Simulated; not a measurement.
# WCu2S4, r2SCAN: a self-consistent calculation at fixed positions

Program: an electronic-structure code (development build), plane waves with its own PAW datasets. The cell is a slab in vacuum. It was generated, and needn't be a real material.

## Input

Lengths are in Å, energies in eV and positions fractional. Keys for the starting density, mixing and convergence are left out.

```yaml
crystal:
  lattice:
    - [5.418556, 0.0, 0.0]
    - [-0.001596, -5.419421, 0.0]
    - [0.0, 0.0, 12.520713]
  atoms:
    - { symbol: W, position: [0.449588, 0.446007, 0.35439], spin: 2.0 }
    - { symbol: Cu, position: [0.939959, 0.433153, 0.35083], spin: 1.98 }
    - { symbol: Cu, position: [0.420996, 0.925592, 0.356133], spin: 1.98 }
    - { symbol: S, position: [0.680197, 0.673135, 0.257054] }
    - { symbol: S, position: [0.178802, 0.719165, 0.042844] }
    - { symbol: S, position: [0.205543, 0.197026, 0.252241] }
    - { symbol: S, position: [0.703993, 0.173543, 0.049116] }
kpoints:
  mp_grid: { grid: [4, 4, 1], shift: [0.0, 0.0, 0.0] }
magnetization:
  spin_polarized: true
scf:
  occupations: { method: cold, width: 0.0671 }
  lower_state_search: "off"
hamiltonian:
  pseudopotentials: { kind: paw }
  xc: r2scan
basis:
  ecutwfc: 500
```

## Result

- Free energy: -27274.1377 eV per cell, -3896.3054 eV per atom (its zero depends on the PAW datasets)
- Valence electrons: 76
- Spin: collinear
- Total spin moment of the cell: about -2.0 μB

Electrons near each atom are the smooth valence density's integral over a sphere (radii in Å: W 1.40, Cu 1.40, S 1.32). The spheres may overlap, only waves up to 11 Å⁻¹ are summed, and the values aren't ionic charges. The spin moments are the program's own, from other spheres that don't overlap.

| Atom | Electrons | Spin moment, μB |
|---|---|---|
| W 1 | 12.57 | 0.70 |
| Cu 2 | 18.54 | -0.01 |
| Cu 3 | 18.50 | -0.01 |
| S 4 | 5.54 | -0.05 |
| S 5 | 4.72 | -1.75 |
| S 6 | 5.40 | -0.02 |
| S 7 | 4.72 | -1.74 |

Long-wave Fourier components of the smooth valence density, as its integral over the cell times exp(-iG·r), in electrons:

| h k l | d, Å | Re | Im |
|---|---|---|---|
| 0 0 1 | 12.521 | -20.0 | -54.9 |
| 0 0 2 | 6.260 | -14.0 | 40.6 |
| 0 1 0 | 5.419 | -10.3 | -2.79 |
| 1 0 0 | 5.419 | -9.77 | -5.34 |
| 0 1 1 | 4.973 | 4.46 | 10.7 |
| 0 1 -1 | 4.973 | 9.91 | -7.06 |
| 1 0 1 | 4.973 | 2.79 | 11.0 |
| 1 0 -1 | 4.973 | 10.8 | -4.26 |
| 0 0 3 | 4.174 | 45.3 | -14.1 |
| 0 1 2 | 4.097 | 6.77 | -7.71 |
| 0 1 -2 | 4.097 | 2.74 | 11.4 |
| 1 0 2 | 4.097 | 7.18 | -7.54 |
| 1 0 -2 | 4.097 | -2.52 | 9.78 |
| 1 -1 0 | 3.832 | -22.3 | -0.52 |

This state isn't known to be the ground state.
